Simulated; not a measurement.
# V2Rh4Sn2, PBE: a self-consistent calculation at fixed positions

Program: an electronic-structure code (development build), plane waves with its own PAW datasets. The cell is a slab in vacuum. It was generated, and needn't be a real material.

## Input

Lengths are in Å, energies in eV and positions fractional. Keys for the starting density, mixing and convergence are left out.

```yaml
crystal:
  lattice:
    - [4.461341, 0.0, 0.0]
    - [2.210162, 3.837564, 0.0]
    - [0.0, 0.0, 19.435081]
  atoms:
    - { symbol: V, position: [0.543071, 0.582371, 0.029057] }
    - { symbol: V, position: [0.888951, 0.84018, 0.214653] }
    - { symbol: Rh, position: [0.549275, 0.631343, 0.178986] }
    - { symbol: Rh, position: [0.811955, 0.875067, 0.37536] }
    - { symbol: Rh, position: [0.928239, 0.854673, 0.059997] }
    - { symbol: Rh, position: [0.165064, 0.232905, 0.278346] }
    - { symbol: Sn, position: [0.127317, 0.260049, 0.121645] }
    - { symbol: Sn, position: [0.593414, 0.556992, 0.311419] }
kpoints:
  mp_grid: { grid: [5, 5, 1], shift: [0.5, 0.5, 0.0] }
magnetization:
  spin_polarized: false
scf:
  occupations: { method: fermi_dirac }
  lower_state_search: "off"
hamiltonian:
  pseudopotentials: { kind: paw }
  xc: pbe
basis:
  ecutwfc: 420
```

## Result

- Free energy: -43480.1459 eV per cell, -5435.0182 eV per atom (its zero depends on the PAW datasets)
- Energy extrapolated to zero smearing: -43479.9574 eV per cell
- Valence electrons: 122
- k-points at the start of the run: 13
- Spin: not polarised

Electrons near each atom are the smooth valence density's integral over a sphere (radii in Å: V 1.40, Rh 1.40, Sn 1.40). The spheres may overlap, only waves up to 11 Å⁻¹ are summed, and the values aren't ionic charges.

| Atom | Electrons |
|---|---|
| V 1 | 11.85 |
| V 2 | 12.21 |
| Rh 3 | 16.54 |
| Rh 4 | 16.00 |
| Rh 5 | 16.27 |
| Rh 6 | 16.36 |
| Sn 7 | 12.47 |
| Sn 8 | 12.68 |

Long-wave Fourier components of the smooth valence density, as its integral over the cell times exp(-iG·r), in electrons:

| h k l | d, Å | Re | Im |
|---|---|---|---|
| 0 0 1 | 19.435 | 28.2 | -86.9 |
| 0 0 2 | 9.717 | -22.0 | -15.5 |
| 0 0 3 | 6.478 | 16.1 | -9.27 |
| 0 0 4 | 4.859 | -1.61 | -20.4 |
| 0 0 5 | 3.887 | 3.07 | -5.80 |
| 1 0 0 | 3.866 | 7.63 | 17.4 |
| 1 1 0 | 3.848 | -3.49 | -6.52 |
| 0 1 0 | 3.838 | -3.41 | 22.3 |
| 1 0 1 | 3.792 | 11.2 | -8.46 |
| 1 0 -1 | 3.792 | -8.20 | 3.01 |
| 1 1 1 | 3.775 | 0.10 | 1.16 |
| 1 1 -1 | 3.775 | 17.4 | -13.9 |
| 0 1 1 | 3.765 | 4.22 | 10.0 |
| 0 1 -1 | 3.765 | -18.1 | 4.71 |

This state isn't known to be the ground state.
